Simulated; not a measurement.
# HfLa, PBE: a self-consistent calculation at fixed positions

Program: an electronic-structure code (development build), plane waves with its own PAW datasets. The cell is a known structure type with other elements put in, then strained and with its atoms displaced. It was generated, and needn't be a real material.

## Input

Lengths are in Å, energies in eV and positions fractional. Keys for the starting density, mixing and convergence are left out.

```yaml
crystal:
  lattice:
    - [3.725114, -0.069529, 0.086062]
    - [-0.069529, 3.593219, 0.017495]
    - [0.086062, 0.017495, 3.634963]
  atoms:
    - { symbol: Hf, position: [0.511076, 0.499419, 0.476217] }
    - { symbol: La, position: [0.980696, 0.981727, 0.996542] }
kpoints:
  mp_grid: { grid: [5, 5, 5], shift: [0.0, 0.5, 0.0] }
magnetization:
  spin_polarized: false
scf:
  occupations: { method: fermi_dirac }
  lower_state_search: "off"
hamiltonian:
  pseudopotentials: { kind: paw }
  xc: pbe
basis:
  ecutwfc: 420
```

## Result

- Free energy: -21970.4709 eV per cell, -10985.2355 eV per atom (its zero depends on the PAW datasets)
- Energy extrapolated to zero smearing: -21970.4353 eV per cell
- Valence electrons: 37
- k-points at the start of the run: 63
- Spin: not polarised

Electrons near each atom are the smooth valence density's integral over a sphere (radii in Å: Hf 1.40, La 1.40). The spheres may overlap, only waves up to 11 Å⁻¹ are summed, and the values aren't ionic charges.

| Atom | Electrons |
|---|---|
| Hf 1 | 24.07 |
| La 2 | 8.57 |

Long-wave Fourier components of the smooth valence density, as its integral over the cell times exp(-iG·r), in electrons:

| h k l | d, Å | Re | Im |
|---|---|---|---|
| 1 0 0 | 3.720 | -14.1 | 2.04 |
| 0 0 1 | 3.632 | -13.8 | -2.78 |
| 0 1 0 | 3.591 | -14.0 | 0.54 |
| 1 0 1 | 2.662 | 19.0 | 1.71 |
| 1 -1 0 | 2.635 | 18.9 | -1.14 |
| 0 1 1 | 2.568 | 18.2 | 2.76 |
| 1 0 -1 | 2.540 | 17.7 | -3.05 |
| 0 1 -1 | 2.540 | 18.0 | -1.96 |
| 1 1 0 | 2.535 | 18.0 | -0.35 |
| 1 -1 1 | 2.159 | -11.3 | -0.96 |
| 1 1 1 | 2.119 | -11.2 | -0.63 |
| 1 -1 -1 | 2.107 | -10.8 | 2.81 |
| 1 1 -1 | 2.041 | -10.6 | 2.96 |
| 2 0 0 | 1.860 | 12.0 | -1.30 |

This state isn't known to be the ground state.
